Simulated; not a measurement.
# Ni3Fe, a composed functional: a self-consistent calculation at fixed positions

Program: an electronic-structure code (development build), plane waves with its own PAW datasets. The cell is a known structure type with other elements put in, then strained and with its atoms displaced. It was generated, and needn't be a real material.

## Input

Lengths are in Å, energies in eV and positions fractional. Keys for the starting density, mixing and convergence are left out.

```yaml
crystal:
  lattice:
    - [3.653297, 0.103816, 0.015677]
    - [0.103816, 3.586588, -0.053658]
    - [0.015677, -0.053658, 3.596138]
  atoms:
    - { symbol: Ni, position: [0.01701, 0.509652, 0.54242] }
    - { symbol: Ni, position: [0.499735, 0.991914, 0.480136] }
    - { symbol: Ni, position: [0.500066, 0.499704, 0.014667] }
    - { symbol: Fe, position: [0.987941, 0.013412, 0.988239] }
kpoints:
  mp_grid: { grid: [5, 5, 5], shift: [0.5, 0.5, 0.0] }
magnetization:
  spin_polarized: false
scf:
  occupations: { method: fermi_dirac }
  lower_state_search: "off"
hamiltonian:
  pseudopotentials: { kind: paw }
  xc: { exchange: r2scan, correlation: pbesol }
basis:
  ecutwfc: 500
```

## Result

- Free energy: -22037.0159 eV per cell, -5509.2540 eV per atom (its zero depends on the PAW datasets)
- Energy extrapolated to zero smearing: -22036.8480 eV per cell
- Valence electrons: 70
- k-points at the start of the run: 63
- Spin: not polarised

Electrons near each atom are the smooth valence density's integral over a sphere (radii in Å: Ni 1.38, Fe 1.40). The spheres may overlap, only waves up to 11 Å⁻¹ are summed, and the values aren't ionic charges.

| Atom | Electrons |
|---|---|
| Ni 1 | 17.83 |
| Ni 2 | 17.79 |
| Ni 3 | 17.82 |
| Fe 4 | 15.81 |

Long-wave Fourier components of the smooth valence density, as its integral over the cell times exp(-iG·r), in electrons:

| h k l | d, Å | Re | Im |
|---|---|---|---|
| 1 0 0 | 3.649 | -2.29 | -0.64 |
| 0 0 1 | 3.595 | -1.63 | 1.62 |
| 0 1 0 | 3.581 | -2.20 | 0.56 |
| 1 1 0 | 2.632 | -1.98 | 1.39 |
| 0 1 -1 | 2.576 | -2.49 | 0.69 |
| 1 0 1 | 2.574 | -1.47 | 8.89 |
| 1 0 -1 | 2.548 | -2.06 | -4.66 |
| 0 1 1 | 2.499 | -2.59 | -5.12 |
| 1 -1 0 | 2.485 | -2.27 | 2.75 |
| 1 1 -1 | 2.139 | 41.9 | 0.59 |
| 1 1 1 | 2.109 | 40.3 | -3.08 |
| 1 -1 1 | 2.071 | 40.1 | -1.51 |
| 1 -1 -1 | 2.018 | 39.6 | 2.15 |
| 2 0 0 | 1.824 | 36.3 | -0.87 |

This state isn't known to be the ground state.
